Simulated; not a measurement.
# V2O2, PBE +U: a self-consistent calculation at fixed positions

Program: an electronic-structure code (development build), plane waves with its own PAW datasets. The cell is a known structure type with other elements put in, at an estimated volume. It was generated, and needn't be a real material.

## Input

Lengths are in Å, energies in eV and positions fractional. Keys for the starting density, mixing and convergence are left out.

```yaml
crystal:
  lattice:
    - [4.31941646, 2.15970823, 2.15970823]
    - [2.15970823, 4.31941646, 2.15970823]
    - [2.15970823, 2.15970823, 4.31941646]
  atoms:
    - { symbol: V, position: [0.0, 0.0, 0.0], spin: -1.06 }
    - { symbol: V, position: [0.5, 0.5, 0.5], spin: 4.0 }
    - { symbol: O, position: [0.25, 0.25, 0.25] }
    - { symbol: O, position: [0.75, 0.75, 0.75] }
kpoints:
  mp_grid: { grid: [7, 7, 7], shift: [0.5, 0.5, 0.5] }
magnetization:
  spin_polarized: true
scf:
  occupations: { method: fermi_dirac }
hamiltonian:
  pseudopotentials: { kind: paw }
  xc: pbe
  hubbard:
    projectors: all-electron-ortho-atomic
    sites: [{ species: V, l: d, u_eff: 6.38 }]
basis:
  ecutwfc: 420
```

## Result

- Free energy: -6956.4643 eV per cell, -1739.1161 eV per atom (its zero depends on the PAW datasets)
- Energy extrapolated to zero smearing: -6956.4643 eV per cell
- Valence electrons: 38
- k-points at the start of the run: 44
- Spin: collinear
- Total spin moment of the cell: about 0.0 μB

Electrons near each atom are the smooth valence density's integral over a sphere (radii in Å: V 1.40, O 0.95). The spheres may overlap, only waves up to 11 Å⁻¹ are summed, and the values aren't ionic charges. The spin moments are the program's own, from other spheres that don't overlap.

| Atom | Electrons | Spin moment, μB |
|---|---|---|
| V 1 | 12.34 | -2.29 |
| V 2 | 12.34 | 2.29 |
| O 3 | 5.81 | 0.00 |
| O 4 | 5.81 | 0.00 |

Long-wave Fourier components of the smooth valence density, as its integral over the cell times exp(-iG·r), in electrons:

| h k l | d, Å | Re | Im |
|---|---|---|---|
| 0 1 1 | 2.494 | 6.70 | 0.00 |
| 1 0 1 | 2.494 | 6.70 | 0.00 |
| 1 1 0 | 2.494 | 6.70 | 0.00 |
| 2 2 2 | 2.494 | 6.71 | 0.00 |
| 1 1 2 | 2.160 | 19.4 | 0.00 |
| 1 2 1 | 2.160 | 19.4 | 0.00 |
| 2 1 1 | 2.160 | 19.4 | 0.00 |
| 2 3 3 | 1.527 | 11.7 | 0.00 |
| 0 1 -1 | 1.527 | 11.7 | 0.00 |
| 1 0 -1 | 1.527 | 11.7 | 0.00 |
| 1 -1 0 | 1.527 | 11.7 | 0.00 |
| 3 2 3 | 1.527 | 11.7 | 0.00 |
| 3 3 2 | 1.527 | 11.7 | 0.00 |
| 3 3 4 | 1.302 | 3.09 | 0.00 |

This state isn't known to be the ground state.
